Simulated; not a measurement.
# I2O4Sr2Au2, a composed functional: a self-consistent calculation at fixed positions

Program: an electronic-structure code (development build), plane waves with its own PAW datasets. The cell is a known structure type with other elements put in, then strained and with its atoms displaced. It was generated, and needn't be a real material.

## Input

Lengths are in Å, energies in eV and positions fractional. Keys for the starting density, mixing and convergence are left out.

```yaml
crystal:
  lattice:
    - [5.682712, -0.039293, 0.017277]
    - [2.886638, -6.67346, -0.048838]
    - [-0.016877, -0.04872, -5.474276]
  atoms:
    - { symbol: I, position: [0.741762, 0.49771, 0.742079] }
    - { symbol: I, position: [0.254353, 0.486733, 0.242628] }
    - { symbol: O, position: [0.248829, 0.013408, 0.041085] }
    - { symbol: O, position: [0.735591, 0.9567, 0.482919] }
    - { symbol: O, position: [0.723009, 0.017653, 0.055173] }
    - { symbol: O, position: [0.211154, 0.015454, 0.513958] }
    - { symbol: Sr, position: [0.385811, 0.22505, 0.759132] }
    - { symbol: Sr, position: [0.616194, 0.806663, 0.254795] }
    - { symbol: Au, position: [0.057298, 0.841884, 0.750365] }
    - { symbol: Au, position: [0.956639, 0.147417, 0.277532] }
kpoints:
  mp_grid: { grid: [4, 3, 4], shift: [0.0, 0.5, 0.0] }
magnetization:
  spin_polarized: false
scf:
  occupations: { method: gaussian, width: 0.0277 }
  lower_state_search: "off"
hamiltonian:
  pseudopotentials: { kind: paw }
  xc: { exchange: rpbe, correlation: pbe }
basis:
  ecutwfc: 420
```

## Result

- Free energy: -50745.5688 eV per cell, -5074.5569 eV per atom (its zero depends on the PAW datasets)
- Energy extrapolated to zero smearing: -50745.5681 eV per cell
- Valence electrons: 116
- k-points at the start of the run: 26
- Spin: not polarised

Electrons near each atom are the smooth valence density's integral over a sphere (radii in Å: I 1.40, O 0.95, Sr 1.40, Au 1.40). The spheres may overlap, only waves up to 11 Å⁻¹ are summed, and the values aren't ionic charges.

| Atom | Electrons |
|---|---|
| I 1 | 15.14 |
| I 2 | 15.17 |
| O 3 | 5.55 |
| O 4 | 5.60 |
| O 5 | 5.53 |
| O 6 | 5.63 |
| Sr 7 | 8.08 |
| Sr 8 | 8.59 |
| Au 9 | 17.55 |
| Au 10 | 17.93 |

Long-wave Fourier components of the smooth valence density, as its integral over the cell times exp(-iG·r), in electrons:

| h k l | d, Å | Re | Im |
|---|---|---|---|
| 0 1 0 | 6.653 | 16.0 | -1.25 |
| 0 0 1 | 5.474 | -2.98 | -3.26 |
| 1 1 0 | 5.252 | 11.4 | 0.85 |
| 1 0 0 | 5.200 | 17.9 | -1.16 |
| 0 1 1 | 4.264 | -13.9 | -5.59 |
| 0 1 -1 | 4.191 | 10.5 | 4.58 |
| 1 0 -1 | 3.794 | 2.53 | -2.62 |
| 1 1 1 | 3.792 | 0.91 | 6.20 |
| 1 1 -1 | 3.788 | -4.08 | -0.10 |
| 1 0 1 | 3.746 | -10.2 | -2.39 |
| 1 2 0 | 3.520 | 0.07 | -1.40 |
| 1 -1 0 | 3.473 | 15.7 | -0.09 |
| 0 2 0 | 3.326 | 22.3 | 3.21 |
| 1 2 1 | 2.974 | -48.0 | 1.59 |

This state isn't known to be the ground state.
